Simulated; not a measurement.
# Pt8Si8As4, a composed functional: a self-consistent calculation at fixed positions

Program: an electronic-structure code (development build), plane waves with its own PAW datasets. The cell is disordered. It was generated, and needn't be a real material.

## Input

Lengths are in Å, energies in eV and positions fractional. Keys for the starting density, mixing and convergence are left out.

```yaml
crystal:
  lattice:
    - [6.241425, -0.495456, -1.190651]
    - [0.515863, 8.607206, 1.038437]
    - [0.561252, -0.654065, 5.680721]
  atoms:
    - { symbol: Pt, position: [0.068941, 0.236391, 0.860809] }
    - { symbol: Pt, position: [0.133162, 0.951491, 0.710512] }
    - { symbol: Pt, position: [0.499612, 0.933185, 0.513785] }
    - { symbol: Pt, position: [0.456247, 0.978366, 0.045343] }
    - { symbol: Pt, position: [0.870982, 0.945219, 0.320529] }
    - { symbol: Pt, position: [0.713096, 0.395694, 0.827093] }
    - { symbol: Pt, position: [0.898625, 0.653138, 0.57841] }
    - { symbol: Pt, position: [0.518356, 0.666318, 0.761691] }
    - { symbol: Si, position: [0.508556, 0.463615, 0.443756] }
    - { symbol: Si, position: [0.226738, 0.26727, 0.279736] }
    - { symbol: Si, position: [0.25502, 0.696318, 0.410216] }
    - { symbol: Si, position: [0.594662, 0.248784, 0.217734] }
    - { symbol: Si, position: [0.840894, 0.821015, 0.924447] }
    - { symbol: Si, position: [0.391984, 0.45668, 0.039745] }
    - { symbol: Si, position: [0.029222, 0.474029, 0.107649] }
    - { symbol: Si, position: [0.207578, 0.479117, 0.663303] }
    - { symbol: As, position: [0.71047, 0.609975, 0.166268] }
    - { symbol: As, position: [0.192304, 0.718086, 0.988624] }
    - { symbol: As, position: [0.908102, 0.343791, 0.454066] }
    - { symbol: As, position: [0.414326, 0.206212, 0.654473] }
kpoints:
  mp_grid: { grid: [3, 2, 3], shift: [0.0, 0.5, 0.0] }
magnetization:
  spin_polarized: false
scf:
  occupations: { method: fermi_dirac, width: 0.1333 }
  lower_state_search: "off"
hamiltonian:
  pseudopotentials: { kind: paw }
  xc: { exchange: r2scan, correlation: pbe }
basis:
  ecutwfc: 500
```

## Result

- Free energy: -124839.0775 eV per cell, -6241.9539 eV per atom (its zero depends on the PAW datasets)
- Energy extrapolated to zero smearing: -124838.8185 eV per cell
- Valence electrons: 236
- k-points at the start of the run: 9
- Spin: not polarised

Electrons near each atom are the smooth valence density's integral over a sphere (radii in Å: Pt 1.40, Si 1.40, As 1.40). The spheres may overlap, only waves up to 11 Å⁻¹ are summed, and the values aren't ionic charges.

| Atom | Electrons |
|---|---|
| Pt 1 | 17.15 |
| Pt 2 | 17.09 |
| Pt 3 | 17.01 |
| Pt 4 | 16.87 |
| Pt 5 | 16.86 |
| Pt 6 | 17.30 |
| Pt 7 | 17.17 |
| Pt 8 | 17.41 |
| Si 9 | 4.01 |
| Si 10 | 3.76 |
| Si 11 | 3.57 |
| Si 12 | 3.55 |
| Si 13 | 3.57 |
| Si 14 | 4.12 |
| Si 15 | 3.90 |
| Si 16 | 3.98 |
| As 17 | 14.51 |
| As 18 | 14.45 |
| As 19 | 14.49 |
| As 20 | 14.26 |

Long-wave Fourier components of the smooth valence density, as its integral over the cell times exp(-iG·r), in electrons:

| h k l | d, Å | Re | Im |
|---|---|---|---|
| 0 1 0 | 8.677 | 3.05 | 15.5 |
| 1 0 0 | 6.348 | -2.70 | 9.49 |
| 0 0 1 | 5.727 | -5.71 | 36.3 |
| 1 -1 0 | 5.225 | -5.70 | -20.6 |
| 1 1 0 | 5.027 | -13.8 | -37.0 |
| 0 1 1 | 4.797 | 1.20 | -5.10 |
| 0 1 -1 | 4.763 | -17.3 | 9.78 |
| 1 0 -1 | 4.432 | -29.8 | -10.0 |
| 0 2 0 | 4.339 | 0.13 | 9.36 |
| 1 0 1 | 4.093 | 12.7 | -19.5 |
| 1 -1 -1 | 4.003 | -18.7 | 0.67 |
| 1 1 -1 | 3.893 | -6.90 | -21.3 |
| 1 -1 1 | 3.731 | 14.3 | 6.41 |
| 1 1 1 | 3.673 | 40.0 | 0.19 |

This state isn't known to be the ground state.
